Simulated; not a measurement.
# Rh3ZrB2, a composed functional: a self-consistent calculation at fixed positions

Program: an electronic-structure code (development build), plane waves with its own PAW datasets. The cell is a slab in vacuum. It was generated, and needn't be a real material.

## Input

Lengths are in Å, energies in eV and positions fractional. Keys for the starting density, mixing and convergence are left out.

```yaml
crystal:
  lattice:
    - [2.950586, 0.0, 0.0]
    - [0.13308, -9.125411, 0.0]
    - [0.0, 0.0, 14.592304]
  atoms:
    - { symbol: Rh, position: [0.470988, 0.641599, 0.132711] }
    - { symbol: Rh, position: [0.49534, 0.351941, 0.048068] }
    - { symbol: Rh, position: [0.491044, 0.131762, 0.130731] }
    - { symbol: Zr, position: [0.036296, 0.880931, 0.047333] }
    - { symbol: B, position: [0.024782, 0.539923, 0.042643] }
    - { symbol: B, position: [0.986785, 0.202103, 0.037718] }
kpoints:
  mp_grid: { grid: [6, 2, 1], shift: [0.0, 0.5, 0.0] }
magnetization:
  spin_polarized: false
scf:
  occupations: { method: gaussian, width: 0.0279 }
  lower_state_search: "off"
hamiltonian:
  pseudopotentials: { kind: paw }
  xc:
    exchange: { pbe: { weight: 1.0, kappa: 0.977, mu: 0.2752 } }
    correlation: lyp
basis:
  ecutwfc: 420
```

## Result

- Free energy: -23864.7407 eV per cell, -3977.4568 eV per atom (its zero depends on the PAW datasets)
- Energy extrapolated to zero smearing: -23864.7387 eV per cell
- Valence electrons: 69
- k-points at the start of the run: 6
- Spin: not polarised

Electrons near each atom are the smooth valence density's integral over a sphere (radii in Å: Rh 1.40, Zr 1.40, B 1.15). The spheres may overlap, only waves up to 11 Å⁻¹ are summed, and the values aren't ionic charges.

| Atom | Electrons |
|---|---|
| Rh 1 | 16.19 |
| Rh 2 | 16.66 |
| Rh 3 | 16.43 |
| Zr 4 | 9.94 |
| B 5 | 2.64 |
| B 6 | 3.09 |

Long-wave Fourier components of the smooth valence density, as its integral over the cell times exp(-iG·r), in electrons:

| h k l | d, Å | Re | Im |
|---|---|---|---|
| 0 0 1 | 14.592 | 55.0 | -34.3 |
| 0 1 0 | 9.125 | -2.79 | -6.83 |
| 0 1 1 | 7.737 | -4.22 | -6.24 |
| 0 1 -1 | 7.737 | -1.35 | -7.30 |
| 0 0 2 | 7.296 | 23.3 | -48.3 |
| 0 1 2 | 5.699 | -5.84 | -5.14 |
| 0 1 -2 | 5.699 | 0.47 | -7.45 |
| 0 0 3 | 4.864 | -4.87 | -38.4 |
| 0 2 0 | 4.563 | -7.27 | -7.66 |
| 0 2 1 | 4.355 | -19.5 | 3.88 |
| 0 2 -1 | 4.355 | 8.03 | -3.74 |
| 0 1 3 | 4.292 | -7.18 | -3.10 |
| 0 1 -3 | 4.292 | 2.49 | -6.77 |
| 0 2 2 | 3.869 | -17.0 | 21.9 |

This state isn't known to be the ground state.
